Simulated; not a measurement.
# O4C8, a composed functional: a self-consistent calculation at fixed positions

Program: an electronic-structure code (development build), plane waves with its own PAW datasets. The cell is a known structure type with other elements put in, at an estimated volume. It was generated, and needn't be a real material.

## Input

Lengths are in Å, energies in eV and positions fractional. Keys for the starting density, mixing and convergence are left out.

```yaml
crystal:
  lattice:
    - [4.713752, 0.0, 0.0]
    - [0.0, 4.713752, 0.0]
    - [0.0, 0.0, 4.713752]
  atoms:
    - { symbol: O, position: [0.25, 0.25, 0.25] }
    - { symbol: O, position: [0.75, 0.75, 0.25] }
    - { symbol: O, position: [0.25, 0.75, 0.75] }
    - { symbol: O, position: [0.75, 0.25, 0.75] }
    - { symbol: C, position: [0.9, 0.9, 0.9] }
    - { symbol: C, position: [0.1, 0.1, 0.9] }
    - { symbol: C, position: [0.9, 0.1, 0.1] }
    - { symbol: C, position: [0.1, 0.9, 0.1] }
    - { symbol: C, position: [0.6, 0.6, 0.6] }
    - { symbol: C, position: [0.4, 0.4, 0.6] }
    - { symbol: C, position: [0.6, 0.4, 0.4] }
    - { symbol: C, position: [0.4, 0.6, 0.4] }
kpoints:
  mp_grid: { grid: [4, 4, 4], shift: [0.5, 0.5, 0.5] }
magnetization:
  spin_polarized: false
scf:
  occupations: { method: fermi_dirac }
  lower_state_search: "off"
hamiltonian:
  pseudopotentials: { kind: paw }
  xc: { exchange: r2scan, correlation: pbe }
basis:
  ecutwfc: 500
```

## Result

- Free energy: -4228.2395 eV per cell, -352.3533 eV per atom (its zero depends on the PAW datasets)
- Energy extrapolated to zero smearing: -4228.1176 eV per cell
- Valence electrons: 56
- k-points at the start of the run: 4
- Spin: not polarised

Electrons near each atom are the smooth valence density's integral over a sphere (radii in Å: O 0.95, C 1.06). The spheres may overlap, only waves up to 11 Å⁻¹ are summed, and the values aren't ionic charges.

| Atom | Electrons |
|---|---|
| O 1 | 5.40 |
| O 2 | 5.40 |
| O 3 | 5.40 |
| O 4 | 5.40 |
| C 5 | 5.18 |
| C 6 | 5.18 |
| C 7 | 5.18 |
| C 8 | 5.18 |
| C 9 | 5.18 |
| C 10 | 5.18 |
| C 11 | 5.18 |
| C 12 | 5.18 |

Long-wave Fourier components of the smooth valence density, as its integral over the cell times exp(-iG·r), in electrons:

| h k l | d, Å | Re | Im |
|---|---|---|---|
| 0 1 1 | 3.333 | 12.9 | 0.00 |
| 0 1 -1 | 3.333 | 12.9 | 0.00 |
| 1 0 1 | 3.333 | 12.9 | 0.00 |
| 1 0 -1 | 3.333 | 12.9 | 0.00 |
| 1 1 0 | 3.333 | 12.9 | 0.00 |
| 1 -1 0 | 3.333 | 12.9 | 0.00 |
| 1 1 1 | 2.721 | 0.00 | 12.6 |
| 1 1 -1 | 2.721 | 0.00 | -12.6 |
| 1 -1 1 | 2.721 | 0.00 | -12.6 |
| 1 -1 -1 | 2.721 | 0.00 | 12.6 |
| 0 0 2 | 2.357 | -9.80 | 0.00 |
| 0 2 0 | 2.357 | -9.80 | 0.00 |
| 2 0 0 | 2.357 | -9.80 | 0.00 |
| 1 2 1 | 1.924 | 2.18 | 0.00 |

This state isn't known to be the ground state.
